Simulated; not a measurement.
# CsTiBr3, PBE with spin-orbit coupling: a self-consistent calculation at fixed positions

Program: an electronic-structure code (development build), plane waves with its own PAW datasets. The cell is a known structure type with other elements put in, at an estimated volume. It was generated, and needn't be a real material.

## Input

Lengths are in Å, energies in eV and positions fractional. Keys for the starting density, mixing and convergence are left out.

```yaml
crystal:
  lattice:
    - [5.215457, 0.0, 0.0]
    - [0.0, 5.215457, 0.0]
    - [0.0, 0.0, 5.215457]
  atoms:
    - { symbol: Cs, position: [0.0, 0.0, 0.0] }
    - { symbol: Ti, position: [0.5, 0.5, 0.5], spin: 1, spin_axis: [0.0, 0.0, 1.0] }
    - { symbol: Br, position: [0.0, 0.5, 0.5] }
    - { symbol: Br, position: [0.5, 0.0, 0.5] }
    - { symbol: Br, position: [0.5, 0.5, 0.0] }
kpoints:
  mp_grid: { grid: [4, 4, 4], shift: [0.5, 0.5, 0.5] }
magnetization:
  noncollinear: true
  spin_orbit: true
scf:
  occupations: { method: fermi_dirac }
hamiltonian:
  pseudopotentials: { kind: paw_fr }
  xc: pbe
basis:
  ecutwfc: 420
```

## Result

- Free energy: -16531.8088 eV per cell, -3306.3618 eV per atom (its zero depends on the PAW datasets)
- Energy extrapolated to zero smearing: -16531.7492 eV per cell
- Valence electrons: 42
- k-points at the start of the run: 6
- Spin: spinor wavefunctions
- Total spin moment of the cell: about (0.0, 0.0, 2.0) μB

Electrons near each atom are the smooth valence density's integral over a sphere (radii in Å: Cs 1.40, Ti 1.40, Br 1.40). The spheres may overlap, only waves up to 11 Å⁻¹ are summed, and the values aren't ionic charges. The spin moments are the program's own, under a smooth weight round each atom that overlaps its neighbours', so an atom can show some of a neighbour's spin and they needn't add up to the total.

| Atom | Electrons | Spin moment (x, y, z), μB |
|---|---|---|
| Cs 1 | 6.70 | 0.00, 0.00, 0.00 |
| Ti 2 | 10.86 | 0.00, 0.00, 1.40 |
| Br 3 | 6.19 | 0.00, 0.00, 0.03 |
| Br 4 | 6.19 | 0.00, 0.00, 0.03 |
| Br 5 | 6.19 | 0.00, 0.00, 0.03 |

Long-wave Fourier components of the smooth valence density, as the integral over the cell of the density times exp(-iG·r), in electrons:

| h k l | d, Å | Re | Im |
|---|---|---|---|
| 0 0 1 | 5.215 | -9.09 | 0.00 |
| 0 1 0 | 5.215 | -9.09 | 0.00 |
| 1 0 0 | 5.215 | -9.09 | 0.00 |
| 0 1 1 | 3.688 | 8.64 | 0.00 |
| 0 1 -1 | 3.688 | 8.64 | 0.00 |
| 1 0 1 | 3.688 | 8.64 | 0.00 |
| 1 0 -1 | 3.688 | 8.64 | 0.00 |
| 1 1 0 | 3.688 | 8.64 | 0.00 |
| 1 -1 0 | 3.688 | 8.64 | 0.00 |
| 1 1 1 | 3.011 | 4.36 | 0.00 |
| 1 1 -1 | 3.011 | 4.36 | 0.00 |
| 1 -1 1 | 3.011 | 4.36 | 0.00 |
| 1 -1 -1 | 3.011 | 4.36 | 0.00 |
| 0 0 2 | 2.608 | 15.0 | 0.00 |

This state isn't known to be the ground state.
